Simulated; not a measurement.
# Li2As2S4, r2SCAN: a self-consistent calculation at fixed positions

Program: an electronic-structure code (development build), plane waves with its own PAW datasets. The cell is a known structure type with other elements put in, at an estimated volume, with no exact symmetry. It was generated, and needn't be a real material.

## Input

Lengths are in Å, energies in eV and positions fractional. Keys for the starting density, mixing and convergence are left out.

```yaml
crystal:
  lattice:
    - [5.24605438, 0.06370805, -0.12789437]
    - [-0.07550227, 5.40871096, -0.0483903]
    - [-0.20795693, -0.31151044, 5.5126087]
  atoms:
    - { symbol: Li, position: [0.274715, 0.748086, 0.127783] }
    - { symbol: Li, position: [0.686828, 0.288127, 0.979966] }
    - { symbol: As, position: [0.189531, 0.266903, 0.477104] }
    - { symbol: As, position: [0.816915, 0.810571, 0.546616] }
    - { symbol: S, position: [0.27524, 0.7016, 0.521308] }
    - { symbol: S, position: [0.763945, 0.275559, 0.5429] }
    - { symbol: S, position: [0.285066, 0.251757, 0.989467] }
    - { symbol: S, position: [0.749122, 0.746482, 0.973453] }
kpoints:
  mp_grid: { grid: [4, 4, 3], shift: [0.5, 0.5, 0.0] }
magnetization:
  spin_polarized: false
scf:
  occupations: { method: cold, width: 0.0106 }
  lower_state_search: "off"
hamiltonian:
  pseudopotentials: { kind: paw }
  xc: r2scan
basis:
  ecutwfc: 500
```

## Result

- Free energy: -13765.8936 eV per cell, -1720.7367 eV per atom (its zero depends on the PAW datasets)
- Energy extrapolated to zero smearing: -13765.8936 eV per cell
- Valence electrons: 60
- k-points at the start of the run: 24
- Spin: not polarised

Electrons near each atom are the smooth valence density's integral over a sphere (radii in Å: Li 1.40, As 1.40, S 1.32). The spheres may overlap, only waves up to 11 Å⁻¹ are summed, and the values aren't ionic charges.

| Atom | Electrons |
|---|---|
| Li 1 | 2.75 |
| Li 2 | 2.97 |
| As 3 | 13.82 |
| As 4 | 13.71 |
| S 5 | 5.30 |
| S 6 | 5.31 |
| S 7 | 5.21 |
| S 8 | 5.21 |

Long-wave Fourier components of the smooth valence density, as the integral over the cell of the density times exp(-iG·r), in electrons:

| h k l | d, Å | Re | Im |
|---|---|---|---|
| 0 0 1 | 5.503 | -20.5 | 3.43 |
| 0 1 0 | 5.398 | 0.51 | -0.94 |
| 1 0 0 | 5.238 | 7.23 | -0.27 |
| 0 1 -1 | 3.985 | 0.94 | -0.56 |
| 1 0 -1 | 3.919 | -3.14 | 0.26 |
| 1 -1 0 | 3.770 | 17.9 | 4.41 |
| 1 1 0 | 3.748 | -14.7 | 5.46 |
| 0 1 1 | 3.734 | -4.58 | 1.42 |
| 1 0 1 | 3.680 | -16.9 | 1.88 |
| 1 1 -1 | 3.237 | 11.1 | -2.01 |
| 1 -1 1 | 3.110 | -9.68 | -4.52 |
| 1 -1 -1 | 3.110 | -11.8 | -9.26 |
| 1 1 1 | 2.976 | 6.66 | -4.55 |
| 0 0 2 | 2.751 | 26.7 | -4.26 |

This state isn't known to be the ground state.
